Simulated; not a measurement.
# LiS4, revPBE: a self-consistent calculation at fixed positions

Program: an electronic-structure code (development build), plane waves with its own PAW datasets. The system is an isolated atom, molecule or cluster in a periodic box.

## Input

Lengths are in Å, energies in eV and positions fractional. Keys for the starting density, mixing and convergence are left out.

```yaml
crystal:
  lattice:
    - [13.433024, 0.0, 0.0]
    - [0.0, 14.159312, 0.0]
    - [0.0, 0.0, 13.625119]
  atoms:
    - { symbol: Li, position: [0.495802315, 0.503102166, 0.501513497] }
    - { symbol: S, position: [0.398301196, 0.481486523, 0.392685698] }
    - { symbol: S, position: [0.572620487, 0.377870733, 0.451647837] }
    - { symbol: S, position: [0.601698804, 0.516559673, 0.607314302] }
    - { symbol: S, position: [0.420045899, 0.622129267, 0.551127799] }
kpoints:
  mp_grid: { grid: [1, 1, 1], shift: [0.0, 0.0, 0.0] }
magnetization:
  spin_polarized: false
scf:
  occupations: { method: fermi_dirac }
  lower_state_search: "off"
hamiltonian:
  pseudopotentials: { kind: paw }
  xc: revpbe
total_charge: -1
basis:
  ecutwfc: 420
```

## Result

- Free energy: -3822.0074 eV per cell, -764.4015 eV per atom (its zero depends on the PAW datasets)
- Energy extrapolated to zero smearing: -3821.8072 eV per cell
- Valence electrons: 28
- k-points at the start of the run: 1
- Spin: not polarised

Electrons near each atom are the smooth valence density's integral over a sphere (radii in Å: Li 1.40, S 1.32). The spheres may overlap, only waves up to 11 Å⁻¹ are summed, and the values aren't ionic charges.

| Atom | Electrons |
|---|---|
| Li 1 | 4.23 |
| S 2 | 4.95 |
| S 3 | 4.92 |
| S 4 | 4.95 |
| S 5 | 4.94 |

Long-wave Fourier components of the smooth valence density, as its integral over the cell times exp(-iG·r), in electrons:

| h k l | d, Å | Re | Im |
|---|---|---|---|
| 0 1 0 | 14.159 | -23.4 | 0.00 |
| 0 0 1 | 13.625 | -23.5 | 0.14 |
| 1 0 0 | 13.433 | -23.0 | -0.33 |
| 0 1 1 | 9.818 | 16.2 | -0.10 |
| 0 1 -1 | 9.818 | 22.7 | 0.11 |
| 1 1 0 | 9.745 | 22.0 | 0.31 |
| 1 -1 0 | 9.745 | 16.2 | 0.16 |
| 1 0 1 | 9.566 | 16.8 | 0.21 |
| 1 0 -1 | 9.566 | 22.1 | 0.37 |
| 1 1 1 | 7.926 | -13.2 | -0.10 |
| 1 1 -1 | 7.926 | -24.3 | -0.46 |
| 1 -1 1 | 7.926 | -13.0 | -0.19 |
| 1 -1 -1 | 7.926 | -13.5 | -0.10 |
| 0 2 0 | 7.080 | 13.2 | 0.01 |

This state isn't known to be the ground state.
